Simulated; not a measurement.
# Br4Be2, r2SCAN: a self-consistent calculation at fixed positions

Program: an electronic-structure code (development build), plane waves with its own PAW datasets. The cell is a known structure type with other elements put in, at an estimated volume. It was generated, and needn't be a real material.

## Input

Lengths are in Å, energies in eV and positions fractional. Keys for the starting density, mixing and convergence are left out.

```yaml
crystal:
  lattice:
    - [0.0, 0.0, 5.551095]
    - [5.612692, 0.0, 0.0]
    - [2.806346, 5.207537, -2.775548]
  atoms:
    - { symbol: Br, position: [0.11171, 0.09529, 0.22342] }
    - { symbol: Br, position: [0.88829, 0.90471, 0.77658] }
    - { symbol: Br, position: [0.38829, 0.31871, 0.77658] }
    - { symbol: Br, position: [0.61171, 0.68129, 0.22342] }
    - { symbol: Be, position: [0.25, 0.0, 0.0] }
    - { symbol: Be, position: [0.75, 0.0, 0.0] }
kpoints:
  mp_grid: { grid: [4, 4, 4], shift: [0.0, 0.0, 0.0] }
magnetization:
  spin_polarized: false
scf:
  occupations: { method: gaussian, width: 0.0988 }
  lower_state_search: "off"
hamiltonian:
  pseudopotentials: { kind: paw }
  xc: r2scan
basis:
  ecutwfc: 500
```

## Result

- Free energy: -11364.9879 eV per cell, -1894.1646 eV per atom (its zero depends on the PAW datasets)
- Energy extrapolated to zero smearing: -11364.9879 eV per cell
- Valence electrons: 32
- k-points at the start of the run: 18
- Spin: not polarised

Electrons near each atom are the smooth valence density's integral over a sphere (radii in Å: Br 1.40, Be 1.31). The spheres may overlap, only waves up to 11 Å⁻¹ are summed, and the values aren't ionic charges.

| Atom | Electrons |
|---|---|
| Br 1 | 6.23 |
| Br 2 | 6.23 |
| Br 3 | 6.23 |
| Br 4 | 6.23 |
| Be 5 | 2.35 |
| Be 6 | 2.35 |

Long-wave Fourier components of the smooth valence density, as its integral over the cell times exp(-iG·r), in electrons:

| h k l | d, Å | Re | Im |
|---|---|---|---|
| 0 0 1 | 5.207 | 5.94 | 0.00 |
| 0 1 0 | 4.941 | 6.39 | 0.00 |
| 0 1 1 | 4.941 | 6.39 | 0.00 |
| 1 1 1 | 3.146 | -11.8 | 0.00 |
| 1 1 -1 | 3.146 | 11.8 | 0.00 |
| 1 -1 0 | 3.146 | 11.8 | 0.00 |
| 1 -1 -2 | 3.146 | -11.8 | 0.00 |
| 0 1 2 | 2.953 | -0.70 | 0.00 |
| 0 1 -1 | 2.953 | -0.70 | 0.00 |
| 0 2 1 | 2.806 | -7.55 | 0.00 |
| 2 0 -1 | 2.776 | 9.22 | 0.00 |
| 0 0 2 | 2.604 | -7.13 | 0.00 |
| 0 2 0 | 2.470 | -0.65 | 0.00 |
| 0 2 2 | 2.470 | -0.65 | 0.00 |

This state isn't known to be the ground state.
